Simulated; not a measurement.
# Sm3Zn6, a composed functional: a self-consistent calculation at fixed positions

Program: an electronic-structure code (development build), plane waves with its own PAW datasets. The cell is a known structure type with other elements put in, then strained and with its atoms displaced. It was generated, and needn't be a real material.

## Input

Lengths are in Å, energies in eV and positions fractional. Keys for the starting density, mixing and convergence are left out.

```yaml
crystal:
  lattice:
    - [3.692331, 6.39426, -0.001369]
    - [-3.678938, 6.386528, -0.002215]
    - [0.000466, -0.00114, 4.065646]
  atoms:
    - { symbol: Sm, position: [0.384933, 0.596579, 0.978484] }
    - { symbol: Sm, position: [0.56624, 0.982047, 0.00747] }
    - { symbol: Sm, position: [0.995144, 0.450613, 0.022753] }
    - { symbol: Zn, position: [0.028636, 0.993393, 0.020777] }
    - { symbol: Zn, position: [0.746958, 0.263269, 0.525266] }
    - { symbol: Zn, position: [0.218507, 0.001793, 0.510099] }
    - { symbol: Zn, position: [0.046593, 0.746567, 0.458387] }
    - { symbol: Zn, position: [0.299175, 0.343684, 0.49432] }
    - { symbol: Zn, position: [0.694785, 0.664153, 0.491471] }
kpoints:
  mp_grid: { grid: [3, 3, 5], shift: [0.0, 0.5, 0.5] }
magnetization:
  spin_polarized: false
scf:
  occupations: { method: gaussian, width: 0.2488 }
  lower_state_search: standard
hamiltonian:
  pseudopotentials: { kind: paw }
  xc: { exchange: r2scan, correlation: pbe }
basis:
  ecutwfc: 500
```

## Result

- Free energy: -44708.1299 eV per cell, -4967.5700 eV per atom (its zero depends on the PAW datasets)
- Energy extrapolated to zero smearing: -44707.8961 eV per cell
- Valence electrons: 120
- k-points at the start of the run: 23
- Spin: not polarised

Electrons near each atom are the smooth valence density's integral over a sphere (radii in Å: Sm 1.40, Zn 1.40). The spheres may overlap, only waves up to 11 Å⁻¹ are summed, and the values aren't ionic charges.

| Atom | Electrons |
|---|---|
| Sm 1 | 13.74 |
| Sm 2 | 13.69 |
| Sm 3 | 13.76 |
| Zn 4 | 11.36 |
| Zn 5 | 11.04 |
| Zn 6 | 11.28 |
| Zn 7 | 11.35 |
| Zn 8 | 11.39 |
| Zn 9 | 11.36 |

Long-wave Fourier components of the smooth valence density, as its integral over the cell times exp(-iG·r), in electrons:

| h k l | d, Å | Re | Im |
|---|---|---|---|
| 1 0 0 | 6.391 | 7.16 | -8.18 |
| 1 1 0 | 6.390 | 0.70 | -1.26 |
| 0 1 0 | 6.380 | -1.58 | 5.81 |
| 0 0 1 | 4.066 | -5.70 | -3.13 |
| 2 1 0 | 3.692 | 14.5 | -7.13 |
| 1 -1 0 | 3.686 | 0.72 | -2.36 |
| 1 2 0 | 3.685 | 8.13 | -4.65 |
| 1 1 -1 | 3.431 | -3.57 | -2.80 |
| 1 0 -1 | 3.430 | -1.28 | 3.84 |
| 1 0 1 | 3.430 | -2.30 | -6.25 |
| 1 1 1 | 3.429 | 0.77 | 3.85 |
| 0 1 -1 | 3.429 | 0.24 | 4.50 |
| 0 1 1 | 3.428 | 6.01 | 3.62 |
| 2 0 0 | 3.196 | 1.15 | -9.34 |

This state isn't known to be the ground state.
